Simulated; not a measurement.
# NdO, PBE +U: a self-consistent calculation at fixed positions

Program: an electronic-structure code (development build), plane waves with its own PAW datasets. The cell is a known structure type with other elements put in, at an estimated volume. It was generated, and needn't be a real material.

## Input

Lengths are in Å, energies in eV and positions fractional. Keys for the starting density, mixing and convergence are left out.

```yaml
crystal:
  lattice:
    - [0.0, 2.61812904, 2.61812904]
    - [2.61812904, 0.0, 2.61812904]
    - [2.61812904, 2.61812904, 0.0]
  atoms:
    - { symbol: Nd, position: [0.0, 0.0, 0.0], spin: 4.0 }
    - { symbol: O, position: [0.5, 0.5, 0.5] }
kpoints:
  mp_grid: { grid: [6, 6, 6], shift: [0.0, 0.0, 0.0] }
magnetization:
  spin_polarized: true
scf:
  occupations: { method: fermi_dirac, width: 0.026 }
hamiltonian:
  pseudopotentials: { kind: paw }
  xc: pbe
  hubbard:
    projectors: all-electron-ortho-atomic
    sites: [{ species: Nd, l: f, u_eff: 4.97 }]
basis:
  ecutwfc: 420
```

## Result

- Free energy: -7900.6162 eV per cell, -3950.3081 eV per atom (its zero depends on the PAW datasets)
- Energy extrapolated to zero smearing: -7900.6157 eV per cell
- Valence electrons: 20
- k-points at the start of the run: 112 (the crystal's symmetry wasn't imposed)
- Spin: collinear
- Total spin moment of the cell: about 3.1 μB

Electrons near each atom are the smooth valence density's integral over a sphere (radii in Å: Nd 1.40, O 0.95). The spheres may overlap, only waves up to 11 Å⁻¹ are summed, and the values aren't ionic charges. The spin moments are the program's own, from other spheres that don't overlap.

| Atom | Electrons | Spin moment, μB |
|---|---|---|
| Nd 1 | 11.50 | 2.99 |
| O 2 | 5.58 | -0.03 |

Eigenvalues of the Hubbard occupation matrices (spin up; spin down):

- Nd 1 4f: 0.02 0.02 0.02 0.04 1.00 1.00 1.00; 0.00 0.00 0.00 0.01 0.01 0.01 0.01

Long-wave Fourier components of the smooth valence density, as its integral over the cell times exp(-iG·r), in electrons:

| h k l | d, Å | Re | Im |
|---|---|---|---|
| 0 0 1 | 3.023 | 2.08 | 0.00 |
| 0 1 0 | 3.023 | 2.08 | 0.00 |
| 1 0 0 | 3.023 | 2.08 | 0.00 |
| 1 1 1 | 3.023 | 2.08 | 0.00 |
| 0 1 1 | 2.618 | 9.46 | 0.00 |
| 1 0 1 | 2.618 | 9.46 | 0.00 |
| 1 1 0 | 2.618 | 9.46 | 0.00 |
| 0 1 -1 | 1.851 | 5.16 | 0.00 |
| 1 0 -1 | 1.851 | 5.16 | 0.00 |
| 1 1 2 | 1.851 | 5.16 | 0.00 |
| 1 2 1 | 1.851 | 5.16 | 0.00 |
| 1 -1 0 | 1.851 | 5.16 | 0.00 |
| 2 1 1 | 1.851 | 5.16 | 0.00 |
| 0 1 2 | 1.579 | -0.59 | 0.00 |

This state isn't known to be the ground state. An open f shell has many self-consistent states, and a run often ends in a higher one.
